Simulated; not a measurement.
# Bi4Cu4S7, PBE: a self-consistent calculation at fixed positions

Program: an electronic-structure code (development build), plane waves with its own PAW datasets. The cell is a crystal's, with a point defect. It was generated, and needn't be a real material.

## Input

Lengths are in Å, energies in eV and positions fractional. Keys for the starting density, mixing and convergence are left out.

```yaml
crystal:
  lattice:
    - [6.350954, -0.129667, 0.012734]
    - [-0.082352, 4.024889, 0.038191]
    - [0.03017, 0.142475, 14.303319]
  atoms:
    - { symbol: Bi, position: [0.189396, 0.280377, 0.052596] }
    - { symbol: Bi, position: [0.263639, 0.716728, 0.555919] }
    - { symbol: Bi, position: [0.723824, 0.280714, 0.433882] }
    - { symbol: Bi, position: [0.753617, 0.73105, 0.959803] }
    - { symbol: Cu, position: [0.290876, 0.285621, 0.825902] }
    - { symbol: Cu, position: [0.211944, 0.769707, 0.304932] }
    - { symbol: Cu, position: [0.738497, 0.245473, 0.678969] }
    - { symbol: Cu, position: [0.736987, 0.874771, 0.169034] }
    - { symbol: S, position: [0.602441, 0.792177, 0.326838] }
    - { symbol: S, position: [0.385004, 0.238107, 0.700785] }
    - { symbol: S, position: [0.160475, 0.831567, 0.168165] }
    - { symbol: S, position: [0.669523, 0.26439, 0.117459] }
    - { symbol: S, position: [0.867296, 0.815579, 0.617875] }
    - { symbol: S, position: [0.137772, 0.292492, 0.391826] }
    - { symbol: S, position: [0.340016, 0.736875, 0.878854] }
kpoints:
  mp_grid: { grid: [3, 5, 2], shift: [0.5, 0.0, 0.0] }
magnetization:
  spin_polarized: false
scf:
  occupations: { method: fermi_dirac }
  lower_state_search: "off"
hamiltonian:
  pseudopotentials: { kind: paw }
  xc: pbe
basis:
  ecutwfc: 420
```

## Result

- Free energy: -82399.5001 eV per cell, -5493.3000 eV per atom (its zero depends on the PAW datasets)
- Energy extrapolated to zero smearing: -82399.4143 eV per cell
- Valence electrons: 178
- k-points at the start of the run: 16
- Spin: not polarised

Electrons near each atom are the smooth valence density's integral over a sphere (radii in Å: Bi 1.40, Cu 1.40, S 1.32). The spheres may overlap, only waves up to 11 Å⁻¹ are summed, and the values aren't ionic charges.

| Atom | Electrons |
|---|---|
| Bi 1 | 12.71 |
| Bi 2 | 12.58 |
| Bi 3 | 12.68 |
| Bi 4 | 12.61 |
| Cu 5 | 19.36 |
| Cu 6 | 18.84 |
| Cu 7 | 18.55 |
| Cu 8 | 19.11 |
| S 9 | 5.32 |
| S 10 | 5.66 |
| S 11 | 5.63 |
| S 12 | 5.94 |
| S 13 | 5.32 |
| S 14 | 5.27 |
| S 15 | 5.49 |

Long-wave Fourier components of the smooth valence density, as its integral over the cell times exp(-iG·r), in electrons:

| h k l | d, Å | Re | Im |
|---|---|---|---|
| 0 0 1 | 14.301 | 2.29 | -6.66 |
| 0 0 2 | 7.151 | -12.2 | -7.05 |
| 1 0 0 | 6.347 | -4.78 | -2.77 |
| 1 0 1 | 5.811 | 3.25 | -12.5 |
| 1 0 -1 | 5.791 | -4.33 | 9.44 |
| 0 0 3 | 4.767 | 5.25 | -1.93 |
| 1 0 2 | 4.758 | 37.5 | 0.56 |
| 1 0 -2 | 4.736 | -24.7 | 11.1 |
| 0 1 0 | 4.022 | 6.19 | -1.33 |
| 0 1 1 | 3.892 | 43.5 | -13.4 |
| 0 1 -1 | 3.852 | -36.9 | 15.9 |
| 1 0 3 | 3.820 | 19.0 | 11.0 |
| 1 0 -3 | 3.803 | -2.10 | 7.38 |
| 0 0 4 | 3.575 | -19.3 | 1.74 |

This state isn't known to be the ground state.
